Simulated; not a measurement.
# RbSbF6, r2SCAN: a self-consistent calculation at fixed positions

Program: an electronic-structure code (development build), plane waves with its own PAW datasets. The cell is a known structure type with other elements put in, then strained and with its atoms displaced. It was generated, and needn't be a real material.

## Input

Lengths are in Å, energies in eV and positions fractional. Keys for the starting density, mixing and convergence are left out.

```yaml
crystal:
  lattice:
    - [3.792915, 2.039098, 2.692242]
    - [-4.010635, 2.317748, 2.773819]
    - [0.132458, -4.342535, 2.721172]
  atoms:
    - { symbol: Rb, position: [0.487177, 0.520633, 0.508444] }
    - { symbol: Sb, position: [0.01776, 0.005268, 0.006366] }
    - { symbol: F, position: [0.202916, 0.283024, 0.925407] }
    - { symbol: F, position: [0.924523, 0.18511, 0.285012] }
    - { symbol: F, position: [0.288091, 0.915058, 0.206597] }
    - { symbol: F, position: [0.816785, 0.722079, 0.083164] }
    - { symbol: F, position: [0.093749, 0.792521, 0.717293] }
    - { symbol: F, position: [0.720905, 0.092614, 0.788593] }
kpoints:
  mp_grid: { grid: [4, 4, 4], shift: [0.0, 0.5, 0.0] }
magnetization:
  spin_polarized: false
scf:
  occupations: { method: gaussian, width: 0.1294 }
  lower_state_search: "off"
hamiltonian:
  pseudopotentials: { kind: paw }
  xc: r2scan
basis:
  ecutwfc: 500
```

## Result

- Free energy: -14639.5774 eV per cell, -1829.9472 eV per atom (its zero depends on the PAW datasets)
- Energy extrapolated to zero smearing: -14639.5774 eV per cell
- Valence electrons: 66
- k-points at the start of the run: 32
- Spin: not polarised

Electrons near each atom are the smooth valence density's integral over a sphere (radii in Å: Rb 1.40, Sb 1.40, F 0.96). The spheres may overlap, only waves up to 11 Å⁻¹ are summed, and the values aren't ionic charges.

| Atom | Electrons |
|---|---|
| Rb 1 | 7.44 |
| Sb 2 | 15.23 |
| F 3 | 6.85 |
| F 4 | 6.88 |
| F 5 | 6.82 |
| F 6 | 6.82 |
| F 7 | 6.81 |
| F 8 | 6.74 |

Long-wave Fourier components of the smooth valence density, as the integral over the cell of the density times exp(-iG·r), in electrons:

| h k l | d, Å | Re | Im |
|---|---|---|---|
| 0 1 0 | 5.331 | 18.2 | 0.57 |
| 0 0 1 | 5.088 | 17.1 | -0.32 |
| 1 0 0 | 5.041 | 18.0 | -2.60 |
| 0 1 -1 | 3.913 | 14.7 | 0.51 |
| 1 -1 0 | 3.893 | 15.0 | 0.20 |
| 1 0 -1 | 3.678 | 16.0 | 0.01 |
| 1 0 1 | 3.491 | 15.2 | -2.17 |
| 0 1 1 | 3.486 | 14.8 | -2.55 |
| 1 1 0 | 3.469 | 15.8 | -0.78 |
| 1 -1 1 | 3.160 | 11.5 | -3.83 |
| 1 -1 -1 | 3.029 | 11.3 | -0.52 |
| 1 1 -1 | 3.026 | 10.1 | -1.04 |
| 1 1 1 | 2.729 | -20.8 | 0.02 |
| 0 2 0 | 2.665 | -1.68 | -2.45 |

This state isn't known to be the ground state.
